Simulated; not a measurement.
# Si2Pt2, LDA: a self-consistent calculation at fixed positions

Program: an electronic-structure code (development build), plane waves with its own PAW datasets. The cell is a crystal's, with a point defect. It was generated, and needn't be a real material.

## Input

Lengths are in Å, energies in eV and positions fractional. Keys for the starting density, mixing and convergence are left out.

```yaml
crystal:
  lattice:
    - [-0.080527, 4.174718, 0.003715]
    - [4.31425, -0.080527, 0.001739]
    - [2.114857, 2.042814, -4.976454]
  atoms:
    - { symbol: Si, position: [0.357741, 0.365794, 0.251164] }
    - { symbol: Si, position: [0.599305, 0.559683, 0.786626] }
    - { symbol: Pt, position: [0.722341, 0.238716, 0.523735] }
    - { symbol: Pt, position: [0.228196, 0.7308, 0.50226] }
kpoints:
  mp_grid: { grid: [5, 5, 4], shift: [0.0, 0.0, 0.5] }
magnetization:
  spin_polarized: false
scf:
  occupations: { method: cold, width: 0.0529 }
  lower_state_search: "off"
hamiltonian:
  pseudopotentials: { kind: paw }
  xc: lda
basis:
  ecutwfc: 420
```

## Result

- Free energy: -25707.8700 eV per cell, -6426.9675 eV per atom (its zero depends on the PAW datasets)
- Energy extrapolated to zero smearing: -25707.8701 eV per cell
- Valence electrons: 44
- k-points at the start of the run: 50
- Spin: not polarised

Electrons near each atom are the smooth valence density's integral over a sphere (radii in Å: Si 1.40, Pt 1.40). The spheres may overlap, only waves up to 11 Å⁻¹ are summed, and the values aren't ionic charges.

| Atom | Electrons |
|---|---|
| Si 1 | 3.54 |
| Si 2 | 3.51 |
| Pt 3 | 17.02 |
| Pt 4 | 16.99 |

Long-wave Fourier components of the smooth valence density, as its integral over the cell times exp(-iG·r), in electrons:

| h k l | d, Å | Re | Im |
|---|---|---|---|
| 0 0 1 | 4.979 | -28.8 | 2.33 |
| 0 1 0 | 3.958 | -3.58 | -0.76 |
| 0 1 1 | 3.956 | 0.10 | -0.23 |
| 1 0 0 | 3.851 | -2.97 | -0.42 |
| 1 0 1 | 3.846 | -3.94 | -0.14 |
| 1 -1 0 | 3.057 | -19.8 | -1.56 |
| 1 1 1 | 2.943 | -19.0 | -3.07 |
| 0 1 -1 | 2.631 | -0.15 | 0.10 |
| 0 1 2 | 2.629 | -2.13 | 0.23 |
| 1 -1 -1 | 2.606 | 18.3 | 2.64 |
| 1 -1 1 | 2.604 | 19.0 | -0.47 |
| 1 0 -1 | 2.600 | 2.26 | 0.55 |
| 1 0 2 | 2.595 | 2.84 | -0.08 |
| 1 1 0 | 2.536 | 17.7 | 4.58 |

This state isn't known to be the ground state.
